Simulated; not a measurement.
# Ga2Si2O6, PBE: a self-consistent calculation at fixed positions

Program: an electronic-structure code (development build), plane waves with its own PAW datasets. The cell is a known structure type with other elements put in, then strained and with its atoms displaced. It was generated, and needn't be a real material.

## Input

Lengths are in Å, energies in eV and positions fractional. Keys for the starting density, mixing and convergence are left out.

```yaml
crystal:
  lattice:
    - [2.380457, 4.137442, 0.073174]
    - [-2.390595, 4.143296, -0.010356]
    - [0.089873, -2.722692, 4.896556]
  atoms:
    - { symbol: Ga, position: [0.992485, 0.005467, 0.018138] }
    - { symbol: Ga, position: [0.464719, 0.491787, 0.499541] }
    - { symbol: Si, position: [0.233255, 0.243083, 0.724128] }
    - { symbol: Si, position: [0.748842, 0.731666, 0.227421] }
    - { symbol: O, position: [0.560934, 0.913733, 0.740712] }
    - { symbol: O, position: [0.221033, 0.563931, 0.725316] }
    - { symbol: O, position: [0.970019, 0.214423, 0.736147] }
    - { symbol: O, position: [0.434763, 0.072196, 0.268191] }
    - { symbol: O, position: [0.748603, 0.455745, 0.243823] }
    - { symbol: O, position: [0.025774, 0.750027, 0.244744] }
kpoints:
  mp_grid: { grid: [5, 5, 4], shift: [0.0, 0.5, 0.0] }
magnetization:
  spin_polarized: false
scf:
  occupations: { method: cold, width: 0.1137 }
  lower_state_search: "off"
hamiltonian:
  pseudopotentials: { kind: paw }
  xc: pbe
basis:
  ecutwfc: 420
```

## Result

- Free energy: -12235.7817 eV per cell, -1223.5782 eV per atom (its zero depends on the PAW datasets)
- Energy extrapolated to zero smearing: -12235.7809 eV per cell
- Valence electrons: 70
- k-points at the start of the run: 51
- Spin: not polarised

Electrons near each atom are the smooth valence density's integral over a sphere (radii in Å: Ga 1.40, Si 1.40, O 0.95). The spheres may overlap, only waves up to 11 Å⁻¹ are summed, and the values aren't ionic charges.

| Atom | Electrons |
|---|---|
| Ga 1 | 12.49 |
| Ga 2 | 12.74 |
| Si 3 | 8.55 |
| Si 4 | 9.63 |
| O 5 | 5.88 |
| O 6 | 5.99 |
| O 7 | 6.06 |
| O 8 | 5.92 |
| O 9 | 6.09 |
| O 10 | 6.14 |

Long-wave Fourier components of the smooth valence density, as its integral over the cell times exp(-iG·r), in electrons:

| h k l | d, Å | Re | Im |
|---|---|---|---|
| 0 0 1 | 4.915 | -1.96 | -1.32 |
| 1 0 0 | 4.014 | 2.03 | -1.61 |
| 1 1 -1 | 3.970 | -0.03 | -2.71 |
| 0 1 0 | 3.960 | 0.43 | 0.26 |
| 0 1 -1 | 3.644 | 14.5 | 0.59 |
| 1 1 0 | 3.634 | 11.8 | 2.17 |
| 1 0 -1 | 3.544 | 12.5 | 4.05 |
| 1 0 1 | 2.803 | 22.9 | 3.23 |
| 1 1 -2 | 2.732 | 21.6 | 5.50 |
| 0 1 1 | 2.722 | 19.9 | 0.92 |
| 0 0 2 | 2.457 | -8.27 | -4.15 |
| 0 1 -2 | 2.428 | -0.97 | -1.36 |
| 1 1 1 | 2.419 | 1.54 | -2.53 |
| 1 2 -1 | 2.392 | 3.69 | 3.13 |

This state isn't known to be the ground state.
